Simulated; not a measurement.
# Pb2V6, PBE: a self-consistent calculation at fixed positions

Program: an electronic-structure code (development build), plane waves with its own PAW datasets. The cell is strained, with displaced atoms. It was generated, and needn't be a real material.

## Input

Lengths are in Å, energies in eV and positions fractional. Keys for the starting density, mixing and convergence are left out.

```yaml
crystal:
  lattice:
    - [4.913012, -0.044497, 0.014009]
    - [-0.044497, 4.860982, 0.006236]
    - [0.014009, 0.006236, 4.906489]
  atoms:
    - { symbol: Pb, position: [0.003469, 0.981132, 0.998524] }
    - { symbol: Pb, position: [0.509463, 0.506526, 0.493578] }
    - { symbol: V, position: [0.236643, 0.971655, 0.524843], spin: 2, spin_axis: [0.00286, 0.00127, 1.0] }
    - { symbol: V, position: [0.502485, 0.72152, 0.035248], spin: 2, spin_axis: [0.00286, 0.00127, 1.0] }
    - { symbol: V, position: [0.748149, 0.003292, 0.510646], spin: 2, spin_axis: [0.00286, 0.00127, 1.0] }
    - { symbol: V, position: [0.516538, 0.245934, 0.016899], spin: 2, spin_axis: [0.00286, 0.00127, 1.0] }
    - { symbol: V, position: [0.020982, 0.487943, 0.745609], spin: 2, spin_axis: [0.00286, 0.00127, 1.0] }
    - { symbol: V, position: [0.008198, 0.478274, 0.251328], spin: 2, spin_axis: [0.00286, 0.00127, 1.0] }
kpoints:
  mp_grid: { grid: [4, 4, 4], shift: [0.0, 0.5, 0.5] }
magnetization:
  noncollinear: true
  spin_orbit: false
scf:
  occupations: { method: fermi_dirac, width: 0.1383 }
hamiltonian:
  pseudopotentials: { kind: paw }
  xc: pbe
basis:
  ecutwfc: 420
```

## Result

- Free energy: -41284.6136 eV per cell, -5160.5767 eV per atom (its zero depends on the PAW datasets)
- Energy extrapolated to zero smearing: -41284.3347 eV per cell
- Valence electrons: 106
- k-points at the start of the run: 32
- Spin: spinor wavefunctions, with every site's spin moment under 0.01 μB

Electrons near each atom are the smooth valence density's integral over a sphere (radii in Å: Pb 1.40, V 1.40). The spheres may overlap, only waves up to 11 Å⁻¹ are summed, and the values aren't ionic charges.

| Atom | Electrons |
|---|---|
| Pb 1 | 12.64 |
| Pb 2 | 12.69 |
| V 3 | 12.50 |
| V 4 | 12.58 |
| V 5 | 12.48 |
| V 6 | 12.48 |
| V 7 | 12.49 |
| V 8 | 12.51 |

Long-wave Fourier components of the smooth valence density, as the integral over the cell of the density times exp(-iG·r), in electrons:

| h k l | d, Å | Re | Im |
|---|---|---|---|
| 1 0 0 | 4.912 | 0.76 | -0.25 |
| 0 0 1 | 4.906 | -0.56 | -1.47 |
| 0 1 0 | 4.860 | -1.78 | 0.95 |
| 1 -1 0 | 3.487 | -1.58 | 2.24 |
| 1 0 1 | 3.482 | -0.26 | 3.83 |
| 1 0 -1 | 3.462 | -3.74 | -3.19 |
| 0 1 1 | 3.458 | -1.94 | 1.71 |
| 0 1 -1 | 3.448 | -2.40 | -3.80 |
| 1 1 0 | 3.424 | 3.35 | 0.11 |
| 1 -1 1 | 2.845 | 3.20 | -1.83 |
| 1 -1 -1 | 2.839 | 0.28 | -0.70 |
| 1 1 1 | 2.816 | -1.31 | 1.00 |
| 1 1 -1 | 2.800 | 1.47 | 1.51 |
| 2 0 0 | 2.456 | 25.6 | -6.58 |

This state isn't known to be the ground state.
